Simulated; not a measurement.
# LaCuB3, r2SCAN: a self-consistent calculation at fixed positions

Program: an electronic-structure code (development build), plane waves with its own PAW datasets. The cell is a known structure type with other elements put in, at an estimated volume. It was generated, and needn't be a real material.

## Input

Lengths are in Å, energies in eV and positions fractional. Keys for the starting density, mixing and convergence are left out.

```yaml
crystal:
  lattice:
    - [0.0, 3.68395, 0.0]
    - [3.68395, 0.0, 0.0]
    - [1.841975, 1.841975, -4.492688]
  atoms:
    - { symbol: La, position: [0.1336, 0.1336, 0.7328] }
    - { symbol: Cu, position: [0.5204, 0.5204, 0.9592] }
    - { symbol: B, position: [0.8827, 0.3827, 0.2346] }
    - { symbol: B, position: [0.3827, 0.8827, 0.2346] }
    - { symbol: B, position: [0.7515, 0.7515, 0.497] }
kpoints:
  mp_grid: { grid: [5, 5, 4], shift: [0.5, 0.5, 0.0] }
magnetization:
  spin_polarized: false
scf:
  occupations: { method: fermi_dirac }
  lower_state_search: "off"
hamiltonian:
  pseudopotentials: { kind: paw }
  xc: r2scan
basis:
  ecutwfc: 500
```

## Result

- Free energy: -13363.8723 eV per cell, -2672.7745 eV per atom (its zero depends on the PAW datasets)
- Energy extrapolated to zero smearing: -13363.8475 eV per cell
- Valence electrons: 39
- k-points at the start of the run: 33
- Spin: not polarised

Electrons near each atom are the smooth valence density's integral over a sphere (radii in Å: La 1.40, Cu 1.40, B 1.15). The spheres may overlap, only waves up to 11 Å⁻¹ are summed, and the values aren't ionic charges.

| Atom | Electrons |
|---|---|
| La 1 | 8.44 |
| Cu 2 | 19.28 |
| B 3 | 2.54 |
| B 4 | 2.54 |
| B 5 | 2.67 |

Long-wave Fourier components of the smooth valence density, as its integral over the cell times exp(-iG·r), in electrons:

| h k l | d, Å | Re | Im |
|---|---|---|---|
| 0 0 1 | 4.493 | 13.7 | 6.84 |
| 0 1 0 | 3.409 | -12.0 | -0.06 |
| 0 1 1 | 3.409 | -12.0 | 0.06 |
| 1 0 0 | 3.409 | -12.0 | -0.06 |
| 1 0 1 | 3.409 | -12.0 | 0.06 |
| 1 1 1 | 2.605 | 15.5 | 0.00 |
| 1 -1 0 | 2.605 | 15.5 | 0.00 |
| 0 1 2 | 2.324 | -13.5 | -2.63 |
| 0 1 -1 | 2.324 | -13.5 | 2.63 |
| 1 0 2 | 2.324 | -13.5 | -2.63 |
| 1 0 -1 | 2.324 | -13.5 | 2.63 |
| 1 1 0 | 2.253 | 10.9 | -6.61 |
| 1 1 2 | 2.253 | 10.9 | 6.61 |
| 1 -1 1 | 2.253 | 10.9 | 6.61 |

This state isn't known to be the ground state.
